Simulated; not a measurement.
# Ca4OSb2, PBE0: a self-consistent calculation at fixed positions

Program: an electronic-structure code (development build), plane waves with its own PAW datasets. The cell matches entry 7221475 of the Crystallography Open Database, at 1.018 times its volume per atom.

## Input

Lengths are in Å, energies in eV and positions fractional. Keys for the starting density, mixing and convergence are left out.

```yaml
crystal:
  lattice:
    - [0.0, 4.705605, 0.0]
    - [4.705605, 0.0, 0.0]
    - [2.352802, 2.352802, -8.220974]
  atoms:
    - { symbol: Ca, position: [0.5, 0.0, 0.0] }
    - { symbol: Ca, position: [0.0, 0.5, 0.0] }
    - { symbol: Ca, position: [0.3332, 0.3332, 0.3336] }
    - { symbol: Ca, position: [0.6668, 0.6668, 0.6664] }
    - { symbol: O, position: [0.5, 0.5, 0.0] }
    - { symbol: Sb, position: [0.1387, 0.1387, 0.7226] }
    - { symbol: Sb, position: [0.8613, 0.8613, 0.2774] }
kpoints:
  mp_grid: { grid: [3, 3, 1], shift: [0, 0, 0] }
magnetization:
  spin_polarized: false
scf:
  occupations: { method: gaussian, width: 0.0583 }
hamiltonian:
  pseudopotentials: { kind: paw }
  xc: pbe0
total_charge: 1
basis:
  ecutwfc: 420
```

## Result

The hybrid ran on the mesh above. Its free energy and density were then corrected to a 4×4×3 mesh, by adding the change that a PBE run showed between the two meshes.

- Free energy: -20831.3920 eV per cell, -2975.9131 eV per atom (its zero depends on the PAW datasets)
- Valence electrons: 75
- k-points at the start of the run: 4
- Spin: not polarised

Electrons near each atom are the smooth valence density's integral over a sphere (radii in Å: Ca 1.40, O 0.95, Sb 1.40). The spheres may overlap, only waves up to 11 Å⁻¹ are summed, and the values aren't ionic charges.

| Atom | Electrons |
|---|---|
| Ca 1 | 8.48 |
| Ca 2 | 8.48 |
| Ca 3 | 8.27 |
| Ca 4 | 8.27 |
| O 5 | 5.64 |
| Sb 6 | 13.14 |
| Sb 7 | 13.14 |

Long-wave Fourier components of the smooth valence density, as its integral over the cell times exp(-iG·r), in electrons:

| h k l | d, Å | Re | Im |
|---|---|---|---|
| 0 0 1 | 8.221 | 10.1 | 0.00 |
| 0 1 1 | 4.524 | 2.33 | 0.00 |
| 1 0 1 | 4.524 | 2.33 | 0.00 |
| 0 1 0 | 4.524 | 2.33 | 0.00 |
| 1 0 0 | 4.524 | 2.33 | 0.00 |
| 0 0 2 | 4.111 | -8.51 | 0.00 |
| 0 1 2 | 3.570 | -10.0 | 0.00 |
| 1 0 2 | 3.570 | -10.0 | 0.00 |
| 0 1 -1 | 3.570 | -10.0 | 0.00 |
| 1 0 -1 | 3.570 | -10.0 | 0.00 |
| 1 1 1 | 3.327 | 24.1 | 0.00 |
| 1 -1 0 | 3.327 | 24.1 | 0.00 |
| 1 1 2 | 3.084 | -15.6 | 0.00 |
| 1 1 0 | 3.084 | -15.6 | 0.00 |

This state isn't known to be the ground state.
